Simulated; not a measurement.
# Cs4Ti4O12, PBE +U: a self-consistent calculation at fixed positions

Program: an electronic-structure code (development build), plane waves with its own PAW datasets. The cell is a known structure type with other elements put in, at an estimated volume. It was generated, and needn't be a real material.

## Input

Lengths are in Å, energies in eV and positions fractional. Keys for the starting density, mixing and convergence are left out.

```yaml
crystal:
  lattice:
    - [0.0, 7.05368468, 5.06357498]
    - [-3.05433838, 5.29026629, 0.0]
    - [6.10867676, 3.5268479, -5.06357498]
  atoms:
    - { symbol: Cs, position: [0.0012, 0.9988, 0.9994], spin: 0.0 }
    - { symbol: Cs, position: [0.5012, 0.9988, 0.4994], spin: 0.0 }
    - { symbol: Cs, position: [0.0012, 0.9988, 0.4994], spin: 0.0 }
    - { symbol: Cs, position: [0.5012, 0.9988, 0.9994], spin: 0.0 }
    - { symbol: Ti, position: [0.4414, 0.5586, 0.7793], spin: 1.0 }
    - { symbol: Ti, position: [0.9414, 0.5586, 0.2793], spin: 1.0 }
    - { symbol: Ti, position: [0.4414, 0.5586, 0.2793], spin: 1.0 }
    - { symbol: Ti, position: [0.9414, 0.5586, 0.7793], spin: 1.0 }
    - { symbol: O, position: [0.13275, 0.6623, 0.26895], spin: 0.0 }
    - { symbol: O, position: [0.63275, 0.6623, 0.76895], spin: 0.0 }
    - { symbol: O, position: [0.3999, 0.5379, 0.5361], spin: 0.0 }
    - { symbol: O, position: [0.8999, 0.5379, 0.0361], spin: 0.0 }
    - { symbol: O, position: [0.19495, 0.0722, 0.33115], spin: 0.0 }
    - { symbol: O, position: [0.69495, 0.0722, 0.83115], spin: 0.0 }
    - { symbol: O, position: [0.3999, 0.6623, 0.0361], spin: 0.0 }
    - { symbol: O, position: [0.8999, 0.6623, 0.5361], spin: 0.0 }
    - { symbol: O, position: [0.19495, 0.5379, 0.83115], spin: 0.0 }
    - { symbol: O, position: [0.69495, 0.5379, 0.33115], spin: 0.0 }
    - { symbol: O, position: [0.13275, 0.0722, 0.76895], spin: 0.0 }
    - { symbol: O, position: [0.63275, 0.0722, 0.26895], spin: 0.0 }
kpoints:
  mp_grid: { grid: [3, 4, 2], shift: [0.0, 0.0, 0.5] }
magnetization:
  spin_polarized: true
scf:
  occupations: { method: fermi_dirac, width: 0.0517 }
hamiltonian:
  pseudopotentials: { kind: paw }
  xc: pbe
  hubbard:
    projectors: all-electron-ortho-atomic
    sites: [{ species: Ti, l: d, u_eff: 1.31 }]
total_charge: 2
basis:
  ecutwfc: 420
```

## Result

- Free energy: -39498.3979 eV per cell, -1974.9199 eV per atom (its zero depends on the PAW datasets)
- Energy extrapolated to zero smearing: -39498.3394 eV per cell
- Valence electrons: 154
- k-points at the start of the run: 12
- Spin: collinear
- Total spin moment of the cell: about -6.0 μB

Electrons near each atom are the smooth valence density's integral over a sphere (radii in Å: Cs 1.40, Ti 1.40, O 0.95). The spheres may overlap, only waves up to 11 Å⁻¹ are summed, and the values aren't ionic charges. The spin moments are the program's own, from other spheres that don't overlap.

| Atom | Electrons | Spin moment, μB |
|---|---|---|
| Cs 1 | 6.73 | -0.18 |
| Cs 2 | 6.73 | -0.18 |
| Cs 3 | 6.73 | -0.18 |
| Cs 4 | 6.73 | -0.18 |
| Ti 5 | 10.47 | 0.20 |
| Ti 6 | 10.47 | 0.20 |
| Ti 7 | 10.47 | 0.20 |
| Ti 8 | 10.47 | 0.20 |
| O 9 | 5.45 | -0.48 |
| O 10 | 5.45 | -0.48 |
| O 11 | 5.45 | -0.48 |
| O 12 | 5.45 | -0.48 |
| O 13 | 5.45 | -0.48 |
| O 14 | 5.45 | -0.48 |
| O 15 | 5.45 | -0.48 |
| O 16 | 5.45 | -0.48 |
| O 17 | 5.45 | -0.47 |
| O 18 | 5.45 | -0.47 |
| O 19 | 5.45 | -0.48 |
| O 20 | 5.45 | -0.48 |

Long-wave Fourier components of the smooth valence density, as its integral over the cell times exp(-iG·r), in electrons:

| h k l | d, Å | Re | Im |
|---|---|---|---|
| 0 0 2 | 4.341 | -24.8 | 26.4 |
| 2 1 0 | 4.341 | -24.8 | -26.4 |
| 0 1 0 | 4.341 | -24.8 | 26.4 |
| 0 1 2 | 3.085 | 23.9 | -6.94 |
| 2 1 -2 | 3.085 | 23.9 | 6.94 |
| 2 0 0 | 3.085 | 23.9 | 6.94 |
| 2 1 2 | 3.054 | 20.9 | 0.00 |
| 0 1 -2 | 3.054 | 20.9 | 0.00 |
| 2 2 0 | 3.054 | 20.9 | 0.00 |
| 1 1 3 | 2.615 | -17.6 | -15.1 |
| 1 1 -3 | 2.615 | 17.6 | -15.1 |
| 3 1 1 | 2.615 | 17.6 | -15.1 |
| 1 -1 1 | 2.615 | -17.6 | 15.1 |
| 1 2 1 | 2.615 | 17.6 | 15.1 |

This state isn't known to be the ground state.
